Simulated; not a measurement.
# Ag2AsKO4, r2SCAN: a self-consistent calculation at fixed positions

Program: an electronic-structure code (development build), plane waves with its own PAW datasets. The cell is strained, with displaced atoms. It was generated, and needn't be a real material.

## Input

Lengths are in Å, energies in eV and positions fractional. Keys for the starting density, mixing and convergence are left out.

```yaml
crystal:
  lattice:
    - [-2.903502, 2.956751, 3.523777]
    - [3.049882, -2.957289, 3.646249]
    - [2.884643, 2.938429, -3.524225]
  atoms:
    - { symbol: Ag, position: [0.292664, 0.763484, 0.493183] }
    - { symbol: Ag, position: [0.715227, 0.207723, 0.478581] }
    - { symbol: As, position: [0.023426, 0.005861, 0.033175] }
    - { symbol: K, position: [0.513566, 0.48806, 0.026417] }
    - { symbol: O, position: [0.063681, 0.710994, 0.072314] }
    - { symbol: O, position: [0.33368, 0.339617, 0.345627] }
    - { symbol: O, position: [0.695821, 0.03407, 0.97937] }
    - { symbol: O, position: [0.002671, 0.990632, 0.666664] }
kpoints:
  mp_grid: { grid: [4, 4, 4], shift: [0.0, 0.0, 0.5] }
magnetization:
  spin_polarized: false
scf:
  occupations: { method: fermi_dirac, width: 0.0104 }
  lower_state_search: "off"
hamiltonian:
  pseudopotentials: { kind: paw }
  xc: r2scan
basis:
  ecutwfc: 500
```

## Result

- Free energy: -23886.6797 eV per cell, -2985.8350 eV per atom (its zero depends on the PAW datasets)
- Energy extrapolated to zero smearing: -23886.6797 eV per cell
- Valence electrons: 86
- k-points at the start of the run: 32
- Spin: not polarised

Electrons near each atom are the smooth valence density's integral over a sphere (radii in Å: Ag 1.40, As 1.40, K 1.40, O 0.95). The spheres may overlap, only waves up to 11 Å⁻¹ are summed, and the values aren't ionic charges.

| Atom | Electrons |
|---|---|
| Ag 1 | 18.24 |
| Ag 2 | 17.94 |
| As 3 | 15.53 |
| K 4 | 7.87 |
| O 5 | 5.72 |
| O 6 | 5.69 |
| O 7 | 5.73 |
| O 8 | 5.60 |

Long-wave Fourier components of the smooth valence density, as its integral over the cell times exp(-iG·r), in electrons:

| h k l | d, Å | Re | Im |
|---|---|---|---|
| 0 1 0 | 4.664 | 17.3 | -0.63 |
| 1 0 0 | 4.553 | 3.45 | -2.75 |
| 0 1 -1 | 4.552 | 5.76 | -1.92 |
| 1 0 -1 | 4.479 | 18.1 | 0.78 |
| 1 -1 0 | 4.194 | -7.67 | 1.24 |
| 0 0 1 | 4.168 | -8.23 | -7.49 |
| 1 1 -1 | 3.583 | -15.8 | 2.64 |
| 1 -1 -1 | 2.965 | 31.5 | -4.51 |
| 1 -1 1 | 2.947 | 27.8 | -3.59 |
| 0 2 -1 | 2.764 | 33.6 | -8.52 |
| 1 1 0 | 2.756 | 37.7 | 12.0 |
| 2 0 -1 | 2.686 | 30.7 | -14.5 |
| 1 1 -2 | 2.679 | 34.5 | 12.2 |
| 1 -2 0 | 2.521 | -1.28 | 9.40 |

This state isn't known to be the ground state.
